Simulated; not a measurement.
# Al2Ni2, PBE: a self-consistent calculation at fixed positions

Program: an electronic-structure code (development build), plane waves with its own PAW datasets. The cell is strained, with displaced atoms. It was generated, and needn't be a real material.

## Input

Lengths are in Å, energies in eV and positions fractional. Keys for the starting density, mixing and convergence are left out.

```yaml
crystal:
  lattice:
    - [2.822005, -0.000921, -2.817503]
    - [-0.007121, 2.830876, -0.0062]
    - [2.820486, -0.013321, 2.815985]
  atoms:
    - { symbol: Al, position: [0.018295, 0.985758, 0.008287] }
    - { symbol: Al, position: [0.499306, 0.985435, 0.489613] }
    - { symbol: Ni, position: [0.994512, 0.490894, 0.500917] }
    - { symbol: Ni, position: [0.49654, 0.510773, 0.008834] }
kpoints:
  mp_grid: { grid: [5, 6, 5], shift: [0.5, 0.0, 0.5] }
magnetization:
  spin_polarized: false
scf:
  occupations: { method: gaussian, width: 0.0961 }
  lower_state_search: "off"
hamiltonian:
  pseudopotentials: { kind: paw }
  xc: pbe
basis:
  ecutwfc: 420
```

## Result

- Free energy: -12756.8062 eV per cell, -3189.2015 eV per atom (its zero depends on the PAW datasets)
- Energy extrapolated to zero smearing: -12756.8015 eV per cell
- Valence electrons: 42
- k-points at the start of the run: 76
- Spin: not polarised

Electrons near each atom are the smooth valence density's integral over a sphere (radii in Å: Al 1.40, Ni 1.38). The spheres may overlap, only waves up to 11 Å⁻¹ are summed, and the values aren't ionic charges.

| Atom | Electrons |
|---|---|
| Al 1 | 2.78 |
| Al 2 | 2.78 |
| Ni 3 | 18.09 |
| Ni 4 | 18.10 |

Long-wave Fourier components of the smooth valence density, as its integral over the cell times exp(-iG·r), in electrons:

| h k l | d, Å | Re | Im |
|---|---|---|---|
| 1 0 0 | 3.988 | -0.01 | 0.04 |
| 0 0 1 | 3.986 | -0.02 | -0.92 |
| 0 1 0 | 2.831 | -25.6 | 0.24 |
| 1 0 1 | 2.821 | -25.7 | 0.01 |
| 1 0 -1 | 2.817 | -25.6 | -1.64 |
| 0 1 -1 | 2.315 | -0.02 | 0.89 |
| 1 -1 0 | 2.309 | -0.05 | 1.32 |
| 1 1 0 | 2.308 | 0.04 | -1.62 |
| 0 1 1 | 2.301 | 0.08 | 2.04 |
| 1 -1 1 | 2.003 | 20.6 | 0.09 |
| 1 1 -1 | 2.001 | 20.6 | 1.11 |
| 2 0 0 | 1.994 | 20.5 | 1.20 |
| 1 1 1 | 1.993 | 20.4 | -0.17 |
| 0 0 2 | 1.993 | 20.5 | -1.28 |

This state isn't known to be the ground state.
